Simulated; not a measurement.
# CoC2N2SeS, a composed functional: a self-consistent calculation at fixed positions

Program: an electronic-structure code (development build), plane waves with its own PAW datasets. The cell is a crystal's, with a point defect. It was generated, and needn't be a real material.

## Input

Lengths are in Å, energies in eV and positions fractional. Keys for the starting density, mixing and convergence are left out.

```yaml
crystal:
  lattice:
    - [-0.020643, 3.924831, -0.069634]
    - [5.242496, -1.991774, -0.036269]
    - [1.743949, 0.101535, -5.991541]
  atoms:
    - { symbol: Co, position: [0.001908, 0.003085, 0.005579] }
    - { symbol: C, position: [0.769343, 0.524128, 0.779767] }
    - { symbol: C, position: [0.239653, 0.469071, 0.218079] }
    - { symbol: "N", position: [0.866256, 0.726916, 0.827502] }
    - { symbol: "N", position: [0.130082, 0.275869, 0.174168] }
    - { symbol: Se, position: [0.621989, 0.233422, 0.730543] }
    - { symbol: S, position: [0.377999, 0.764463, 0.268855] }
kpoints:
  mp_grid: { grid: [5, 4, 3], shift: [0.5, 0.0, 0.0] }
magnetization:
  spin_polarized: false
scf:
  occupations: { method: fermi_dirac, width: 0.0274 }
  lower_state_search: "off"
hamiltonian:
  pseudopotentials: { kind: paw }
  xc: { exchange: r2scan, correlation: pbesol }
basis:
  ecutwfc: 500
```

## Result

- Free energy: -12802.3163 eV per cell, -1828.9023 eV per atom (its zero depends on the PAW datasets)
- Energy extrapolated to zero smearing: -12802.3051 eV per cell
- Valence electrons: 57
- k-points at the start of the run: 31
- Spin: not polarised

Electrons near each atom are the smooth valence density's integral over a sphere (radii in Å: Co 1.39, C 1.06, N 1.02, Se 1.40, S 1.32). The spheres may overlap, only waves up to 11 Å⁻¹ are summed, and the values aren't ionic charges.

| Atom | Electrons |
|---|---|
| Co 1 | 16.40 |
| C 2 | 4.94 |
| C 3 | 5.00 |
| N 4 | 5.32 |
| N 5 | 5.48 |
| Se 6 | 15.60 |
| S 7 | 5.61 |

Long-wave Fourier components of the smooth valence density, as its integral over the cell times exp(-iG·r), in electrons:

| h k l | d, Å | Re | Im |
|---|---|---|---|
| 0 0 1 | 5.964 | 18.7 | 8.82 |
| 0 1 0 | 5.003 | 9.22 | -9.56 |
| 0 1 1 | 4.544 | 21.4 | 1.34 |
| 1 -1 0 | 3.678 | 7.09 | -5.42 |
| 1 0 0 | 3.626 | 8.20 | 5.94 |
| 0 1 -1 | 3.377 | 4.28 | 0.29 |
| 1 0 1 | 3.311 | -2.79 | -7.37 |
| 1 -1 -1 | 3.239 | -2.37 | 7.86 |
| 1 -1 1 | 3.033 | 33.6 | -6.12 |
| 0 0 2 | 2.982 | -8.27 | -2.90 |
| 0 1 2 | 2.973 | 6.83 | 6.86 |
| 1 0 -1 | 2.922 | 33.1 | 5.42 |
| 0 2 1 | 2.594 | 16.4 | -8.11 |
| 1 -2 0 | 2.567 | 12.2 | -6.27 |

This state isn't known to be the ground state.
